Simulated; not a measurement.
# Ru2Sb4, a composed functional: a self-consistent calculation at fixed positions

Program: an electronic-structure code (development build), plane waves with its own PAW datasets. The cell is a known structure type with other elements put in, at an estimated volume. It was generated, and needn't be a real material.

## Input

Lengths are in Å, energies in eV and positions fractional. Keys for the starting density, mixing and convergence are left out.

```yaml
crystal:
  lattice:
    - [5.801285, 0.0, 0.0]
    - [0.0, 6.679488, 0.0]
    - [0.0, 0.0, 3.254883]
  atoms:
    - { symbol: Ru, position: [0.0, 0.0, 0.0] }
    - { symbol: Ru, position: [0.5, 0.5, 0.5] }
    - { symbol: Sb, position: [0.1617, 0.3727, 0.0] }
    - { symbol: Sb, position: [0.8383, 0.6273, 0.0] }
    - { symbol: Sb, position: [0.6617, 0.1273, 0.5] }
    - { symbol: Sb, position: [0.3383, 0.8727, 0.5] }
kpoints:
  mp_grid: { grid: [2, 2, 4], shift: [0, 0, 0] }
magnetization:
  spin_polarized: false
scf:
  occupations: { method: fermi_dirac }
hamiltonian:
  pseudopotentials: { kind: paw }
  xc:
    exchange: pbe
    correlation: pbe
    exx: [{ coeff: 0.266, omega: 0.517 }, { coeff: 0.066 }]
basis:
  ecutwfc: 420
```

## Result

The hybrid ran on the mesh above. Its free energy and density were then corrected to a 3×3×6 mesh, by adding the change that a PBE run showed between the two meshes.

- Free energy: -37717.0062 eV per cell, -6286.1677 eV per atom (its zero depends on the PAW datasets)
- Valence electrons: 92
- k-points at the start of the run: 12
- Spin: not polarised

Electrons near each atom are the smooth valence density's integral over a sphere (radii in Å: Ru 1.40, Sb 1.40). The spheres may overlap, only waves up to 11 Å⁻¹ are summed, and the values aren't ionic charges.

| Atom | Electrons |
|---|---|
| Ru 1 | 15.24 |
| Ru 2 | 15.24 |
| Sb 3 | 13.32 |
| Sb 4 | 13.32 |
| Sb 5 | 13.32 |
| Sb 6 | 13.32 |

Long-wave Fourier components of the smooth valence density, as its integral over the cell times exp(-iG·r), in electrons:

| h k l | d, Å | Re | Im |
|---|---|---|---|
| 1 1 0 | 4.380 | 8.44 | 0.00 |
| 1 -1 0 | 4.380 | 8.44 | 0.00 |
| 0 2 0 | 3.340 | 19.9 | 0.00 |
| 0 1 1 | 2.926 | -5.32 | 0.00 |
| 0 1 -1 | 2.926 | -5.32 | 0.00 |
| 2 0 0 | 2.901 | 3.34 | 0.00 |
| 1 2 0 | 2.894 | 29.0 | 0.00 |
| 1 -2 0 | 2.894 | -29.0 | 0.00 |
| 1 0 1 | 2.839 | 36.4 | 0.00 |
| 1 0 -1 | 2.839 | 36.4 | 0.00 |
| 2 1 0 | 2.661 | -20.5 | 0.00 |
| 2 -1 0 | 2.661 | 20.5 | 0.00 |
| 1 1 1 | 2.612 | -19.1 | 0.00 |
| 1 1 -1 | 2.612 | -19.1 | 0.00 |

This state isn't known to be the ground state.
